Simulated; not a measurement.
# Os2Si2La, r2SCAN0: a self-consistent calculation at fixed positions

Program: an electronic-structure code (development build), plane waves with its own PAW datasets. The cell is strained, with displaced atoms. It was generated, and needn't be a real material.

## Input

Lengths are in Å, energies in eV and positions fractional. Keys for the starting density, mixing and convergence are left out.

```yaml
crystal:
  lattice:
    - [0.021291, 4.176646, 0.023455]
    - [4.152023, 0.021291, 0.009671]
    - [2.075073, 2.070873, -5.050212]
  atoms:
    - { symbol: Os, position: [0.739298, 0.238804, 0.516525] }
    - { symbol: Os, position: [0.385204, 0.738085, 0.498005] }
    - { symbol: Si, position: [0.388761, 0.329495, 0.251621] }
    - { symbol: Si, position: [0.684312, 0.585605, 0.79919] }
    - { symbol: La, position: [0.024231, 0.033652, 0.01059] }
kpoints:
  mp_grid: { grid: [3, 3, 2], shift: [0, 0, 0] }
magnetization:
  spin_polarized: false
scf:
  occupations: { method: cold, width: 0.0196 }
hamiltonian:
  pseudopotentials: { kind: paw }
  xc: r2scan0
basis:
  ecutwfc: 500
```

## Result

The hybrid ran on the mesh above. Its free energy and density were then corrected to a 5×5×4 mesh, by adding the change that an r2SCAN run showed between the two meshes.

- Free energy: -30331.4405 eV per cell, -6066.2881 eV per atom (its zero depends on the PAW datasets)
- Valence electrons: 51
- k-points at the start of the run: 10
- Spin: not polarised

Electrons near each atom are the smooth valence density's integral over a sphere (radii in Å: Os 1.40, Si 1.40, La 1.40). The spheres may overlap, only waves up to 11 Å⁻¹ are summed, and the values aren't ionic charges.

| Atom | Electrons |
|---|---|
| Os 1 | 15.11 |
| Os 2 | 15.14 |
| Si 3 | 4.00 |
| Si 4 | 3.84 |
| La 5 | 8.29 |

Long-wave Fourier components of the smooth valence density, as its integral over the cell times exp(-iG·r), in electrons:

| h k l | d, Å | Re | Im |
|---|---|---|---|
| 0 0 1 | 5.066 | -17.8 | 0.56 |
| 1 0 0 | 3.876 | -5.78 | 3.50 |
| 0 1 0 | 3.848 | 3.09 | -1.91 |
| 1 0 1 | 3.846 | 10.5 | -3.70 |
| 0 1 1 | 3.836 | 3.83 | -1.89 |
| 1 1 1 | 2.959 | -9.99 | 4.09 |
| 1 -1 0 | 2.929 | -8.72 | 6.40 |
| 1 0 -1 | 2.641 | 11.4 | -2.98 |
| 0 1 -1 | 2.626 | 2.87 | -0.20 |
| 0 1 2 | 2.614 | 1.55 | -1.01 |
| 1 0 2 | 2.612 | -1.37 | 1.36 |
| 1 1 0 | 2.568 | 15.4 | -5.33 |
| 1 1 2 | 2.543 | 15.8 | -7.08 |
| 1 -1 -1 | 2.541 | 14.7 | -4.94 |

This state isn't known to be the ground state.
